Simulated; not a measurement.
# ZrTe4Ag2As2, a composed functional: a self-consistent calculation at fixed positions

Program: an electronic-structure code (development build), plane waves with its own PAW datasets. The cell is a known structure type with other elements put in, then strained and with its atoms displaced. It was generated, and needn't be a real material.

## Input

Lengths are in Å, energies in eV and positions fractional. Keys for the starting density, mixing and convergence are left out.

```yaml
crystal:
  lattice:
    - [6.09951, -0.064465, 0.013151]
    - [3.124858, -7.059813, -0.068638]
    - [-0.013172, -0.064659, -6.243253]
  atoms:
    - { symbol: Zr, position: [0.993021, 0.005766, 0.017752] }
    - { symbol: Te, position: [0.125187, 0.228198, 0.238091] }
    - { symbol: Te, position: [0.877333, 0.786052, 0.253367] }
    - { symbol: Te, position: [0.356265, 0.793525, 0.775496] }
    - { symbol: Te, position: [0.672114, 0.192047, 0.717847] }
    - { symbol: Ag, position: [0.010069, 0.98493, 0.493807] }
    - { symbol: Ag, position: [0.468614, 0.013892, 0.006122] }
    - { symbol: As, position: [0.495865, 0.495034, 0.262937] }
    - { symbol: As, position: [0.023766, 0.492055, 0.747237] }
kpoints:
  mp_grid: { grid: [3, 3, 3], shift: [0.0, 0.0, 0.5] }
magnetization:
  spin_polarized: false
scf:
  occupations: { method: fermi_dirac, width: 0.0315 }
  lower_state_search: "off"
hamiltonian:
  pseudopotentials: { kind: paw }
  xc: { exchange: r2scan, correlation: pbe }
basis:
  ecutwfc: 500
```

## Result

- Free energy: -57101.9694 eV per cell, -6344.6633 eV per atom (its zero depends on the PAW datasets)
- Energy extrapolated to zero smearing: -57101.9506 eV per cell
- Valence electrons: 144
- k-points at the start of the run: 14
- Spin: not polarised

Electrons near each atom are the smooth valence density's integral over a sphere (radii in Å: Zr 1.40, Te 1.40, Ag 1.40, As 1.40). The spheres may overlap, only waves up to 11 Å⁻¹ are summed, and the values aren't ionic charges.

| Atom | Electrons |
|---|---|
| Zr 1 | 10.39 |
| Te 2 | 14.23 |
| Te 3 | 14.27 |
| Te 4 | 14.24 |
| Te 5 | 14.24 |
| Ag 6 | 18.39 |
| Ag 7 | 18.28 |
| As 8 | 13.42 |
| As 9 | 13.41 |

Long-wave Fourier components of the smooth valence density, as its integral over the cell times exp(-iG·r), in electrons:

| h k l | d, Å | Re | Im |
|---|---|---|---|
| 0 1 0 | 7.025 | 31.7 | -1.17 |
| 0 0 1 | 6.242 | 8.67 | -2.78 |
| 1 1 0 | 5.638 | 11.3 | 0.87 |
| 1 0 0 | 5.551 | 14.0 | -5.02 |
| 0 1 1 | 4.716 | 9.14 | 0.90 |
| 0 1 -1 | 4.618 | 9.81 | -1.04 |
| 1 1 1 | 4.193 | -22.9 | -3.08 |
| 1 1 -1 | 4.175 | -24.6 | -9.66 |
| 1 0 -1 | 4.174 | -20.9 | 0.90 |
| 1 0 1 | 4.122 | -20.5 | -12.8 |
| 1 2 0 | 3.753 | 7.97 | 1.73 |
| 1 -1 0 | 3.677 | 4.94 | -0.04 |
| 0 2 0 | 3.513 | 19.4 | 1.71 |
| 1 2 1 | 3.237 | -18.9 | 56.1 |

This state isn't known to be the ground state.
